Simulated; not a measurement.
# O4F4Sb4, r2SCAN: a self-consistent calculation at fixed positions

Program: an electronic-structure code (development build), plane waves with its own PAW datasets. The cell is a known structure type with other elements put in, at an estimated volume, with no exact symmetry. It was generated, and needn't be a real material.

## Input

Lengths are in Å, energies in eV and positions fractional. Keys for the starting density, mixing and convergence are left out.

```yaml
crystal:
  lattice:
    - [8.99356802, 0.0359399, 0.01819423]
    - [0.01660287, 4.12541049, -0.00774297]
    - [0.01124297, -0.01035777, 5.47271275]
  atoms:
    - { symbol: O, position: [0.09568, 0.747431, 0.091319] }
    - { symbol: O, position: [0.447378, 0.265059, 0.625907] }
    - { symbol: O, position: [0.536445, 0.766589, 0.366972] }
    - { symbol: O, position: [0.964109, 0.263082, 0.93722] }
    - { symbol: F, position: [0.253583, 0.259552, 0.096692] }
    - { symbol: F, position: [0.245081, 0.760826, 0.580436] }
    - { symbol: F, position: [0.768848, 0.236059, 0.470739] }
    - { symbol: F, position: [0.732739, 0.723765, 0.979419] }
    - { symbol: Sb, position: [0.073375, 0.273119, 0.23736] }
    - { symbol: Sb, position: [0.442059, 0.723204, 0.730628] }
    - { symbol: Sb, position: [0.574208, 0.304286, 0.279617] }
    - { symbol: Sb, position: [0.911684, 0.788993, 0.78677] }
kpoints:
  mp_grid: { grid: [2, 4, 4], shift: [0.5, 0.5, 0.5] }
magnetization:
  spin_polarized: false
scf:
  occupations: { method: fermi_dirac }
  lower_state_search: "off"
hamiltonian:
  pseudopotentials: { kind: paw }
  xc: r2scan
basis:
  ecutwfc: 500
```

## Result

- Free energy: -31508.3833 eV per cell, -2625.6986 eV per atom (its zero depends on the PAW datasets)
- Energy extrapolated to zero smearing: -31508.3833 eV per cell
- Valence electrons: 112
- k-points at the start of the run: 16
- Spin: not polarised

Electrons near each atom are the smooth valence density's integral over a sphere (radii in Å: O 0.95, F 0.96, Sb 1.40). The spheres may overlap, only waves up to 11 Å⁻¹ are summed, and the values aren't ionic charges.

| Atom | Electrons |
|---|---|
| O 1 | 5.63 |
| O 2 | 5.74 |
| O 3 | 5.74 |
| O 4 | 5.76 |
| F 5 | 6.84 |
| F 6 | 6.74 |
| F 7 | 6.71 |
| F 8 | 6.75 |
| Sb 9 | 13.66 |
| Sb 10 | 13.20 |
| Sb 11 | 13.04 |
| Sb 12 | 12.93 |

Long-wave Fourier components of the smooth valence density, as the integral over the cell of the density times exp(-iG·r), in electrons:

| h k l | d, Å | Re | Im |
|---|---|---|---|
| 1 0 0 | 8.993 | -1.65 | -0.37 |
| 0 0 1 | 5.473 | 1.90 | -2.20 |
| 1 0 1 | 4.684 | 18.0 | -1.69 |
| 1 0 -1 | 4.667 | 22.0 | 1.41 |
| 2 0 0 | 4.497 | 17.8 | -2.26 |
| 0 1 0 | 4.125 | -5.16 | 0.17 |
| 1 1 0 | 3.761 | 4.53 | -2.69 |
| 1 -1 0 | 3.738 | 5.47 | 4.15 |
| 2 0 1 | 3.481 | -36.8 | -1.74 |
| 2 0 -1 | 3.467 | 36.1 | -3.52 |
| 0 1 -1 | 3.300 | 31.1 | -1.20 |
| 0 1 1 | 3.288 | -33.7 | 7.59 |
| 1 1 -1 | 3.102 | -14.4 | -4.71 |
| 1 1 1 | 3.097 | -22.2 | 3.07 |

This state isn't known to be the ground state.
